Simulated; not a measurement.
# Ni4B2, HSE06: a self-consistent calculation at fixed positions

Program: an electronic-structure code (development build), plane waves with its own PAW datasets. The cell matches entry 1010476 of the Crystallography Open Database, at 1.008 times its volume per atom.

## Input

Lengths are in Å, energies in eV and positions fractional. Keys for the starting density, mixing and convergence are left out.

```yaml
crystal:
  lattice:
    - [-2.49653515, 2.49653515, 2.12355882]
    - [2.49653515, -2.49653515, 2.12355882]
    - [2.49653515, 2.49653515, -2.12355882]
  atoms:
    - { symbol: Ni, position: [0.417, 0.417, 0.334], spin: 2.0 }
    - { symbol: Ni, position: [0.583, 0.917, 0.0], spin: -2.0 }
    - { symbol: Ni, position: [0.083, 0.083, 0.666], spin: 2.0 }
    - { symbol: Ni, position: [0.917, 0.583, 0.0], spin: -2.0 }
    - { symbol: B, position: [0.0, 0.5, 0.5] }
    - { symbol: B, position: [0.5, 0.0, 0.5] }
kpoints:
  mp_grid: { grid: [6, 6, 5], shift: [0, 0, 0] }
magnetization:
  spin_polarized: true
scf:
  occupations: { method: fermi_dirac }
hamiltonian:
  pseudopotentials: { kind: paw }
  xc: hse06
basis:
  ecutwfc: 420
```

## Result

- Free energy: -23663.9755 eV per cell, -3943.9959 eV per atom (its zero depends on the PAW datasets)
- Energy extrapolated to zero smearing: -23663.9621 eV per cell
- Valence electrons: 78
- k-points at the start of the run: 55
- Spin: collinear
- Total spin moment of the cell: about 0.0 μB

Electrons near each atom are the smooth valence density's integral over a sphere (radii in Å: Ni 1.38, B 1.15). The spheres may overlap, only waves up to 11 Å⁻¹ are summed, and the values aren't ionic charges. The spin moments are the program's own, from other spheres that don't overlap.

| Atom | Electrons | Spin moment, μB |
|---|---|---|
| Ni 1 | 18.24 | 0.80 |
| Ni 2 | 18.23 | -0.80 |
| Ni 3 | 18.34 | 0.33 |
| Ni 4 | 18.34 | -0.33 |
| B 5 | 3.04 | 0.00 |
| B 6 | 3.04 | 0.00 |

Long-wave Fourier components of the smooth valence density, as its integral over the cell times exp(-iG·r), in electrons:

| h k l | d, Å | Re | Im |
|---|---|---|---|
| 0 0 1 | 3.531 | 11.2 | 0.05 |
| 1 -1 0 | 3.531 | 11.2 | -0.05 |
| 0 1 -1 | 3.235 | -0.10 | 0.00 |
| 1 0 0 | 3.235 | 0.10 | 0.00 |
| 1 -1 1 | 2.497 | -23.0 | 0.00 |
| 1 -1 -1 | 2.497 | -23.0 | -0.11 |
| 1 1 -1 | 2.124 | -42.9 | 0.00 |
| 0 1 1 | 1.976 | -0.05 | 31.1 |
| 0 1 -2 | 1.976 | -0.06 | 31.1 |
| 1 0 1 | 1.976 | 0.06 | 31.1 |
| 1 0 -2 | 1.976 | 0.05 | 31.1 |
| 1 -2 0 | 1.976 | 0.05 | 31.1 |
| 1 -2 1 | 1.976 | -0.06 | 31.1 |
| 2 -1 0 | 1.976 | 0.06 | -31.1 |

This state isn't known to be the ground state.
